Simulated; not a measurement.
# CuSn2As2Ge, r2SCANh: a self-consistent calculation at fixed positions

Program: an electronic-structure code (development build), plane waves with its own PAW datasets. The cell is a crystal's, with a point defect. It was generated, and needn't be a real material.

## Input

Lengths are in Å, energies in eV and positions fractional. Keys for the starting density, mixing and convergence are left out.

```yaml
crystal:
  lattice:
    - [2.10296, 3.687736, 0.091032]
    - [-2.154763, 3.717645, 0.072396]
    - [0.056759, -2.268513, 8.894014]
  atoms:
    - { symbol: Cu, position: [0.030903, 0.01169, 0.008989] }
    - { symbol: Sn, position: [0.216892, 0.231513, 0.608225] }
    - { symbol: Sn, position: [0.834121, 0.827943, 0.385201] }
    - { symbol: As, position: [0.388384, 0.413998, 0.223178] }
    - { symbol: As, position: [0.587722, 0.624409, 0.799674] }
    - { symbol: Ge, position: [0.446388, 0.499704, 0.495113] }
kpoints:
  mp_grid: { grid: [3, 3, 1], shift: [0, 0, 0] }
magnetization:
  spin_polarized: false
scf:
  occupations: { method: fermi_dirac }
hamiltonian:
  pseudopotentials: { kind: paw }
  xc: r2scanh
basis:
  ecutwfc: 500
```

## Result

The hybrid ran on the mesh above. Its free energy and density were then corrected to a 5×5×2 mesh, by adding the change that an r2SCAN run showed between the two meshes.

- Free energy: -32732.6139 eV per cell, -5455.4356 eV per atom (its zero depends on the PAW datasets)
- Valence electrons: 91
- k-points at the start of the run: 5
- Spin: not polarised

Electrons near each atom are the smooth valence density's integral over a sphere (radii in Å: Cu 1.40, Sn 1.40, As 1.40, Ge 1.40). The spheres may overlap, only waves up to 11 Å⁻¹ are summed, and the values aren't ionic charges.

| Atom | Electrons |
|---|---|
| Cu 1 | 17.94 |
| Sn 2 | 12.36 |
| Sn 3 | 12.48 |
| As 4 | 14.05 |
| As 5 | 13.79 |
| Ge 6 | 13.61 |

Long-wave Fourier components of the smooth valence density, as its integral over the cell times exp(-iG·r), in electrons:

| h k l | d, Å | Re | Im |
|---|---|---|---|
| 0 0 1 | 8.942 | -7.96 | -2.33 |
| 0 0 2 | 4.471 | 10.1 | 2.10 |
| 0 1 0 | 3.685 | -7.21 | -0.08 |
| 1 0 0 | 3.648 | -6.14 | -9.07 |
| 1 1 -1 | 3.643 | -10.8 | -8.43 |
| 1 1 0 | 3.608 | 17.6 | 4.09 |
| 0 1 -1 | 3.566 | 19.9 | 2.17 |
| 1 0 -1 | 3.511 | 17.8 | 5.08 |
| 0 1 1 | 3.268 | 15.5 | 0.45 |
| 1 0 1 | 3.259 | 13.6 | -0.93 |
| 1 1 -2 | 3.180 | 17.7 | -4.05 |
| 1 1 1 | 3.111 | 41.0 | -16.1 |
| 0 1 -2 | 3.033 | 40.6 | -2.07 |
| 1 0 -2 | 2.986 | 40.1 | -2.73 |

This state isn't known to be the ground state.
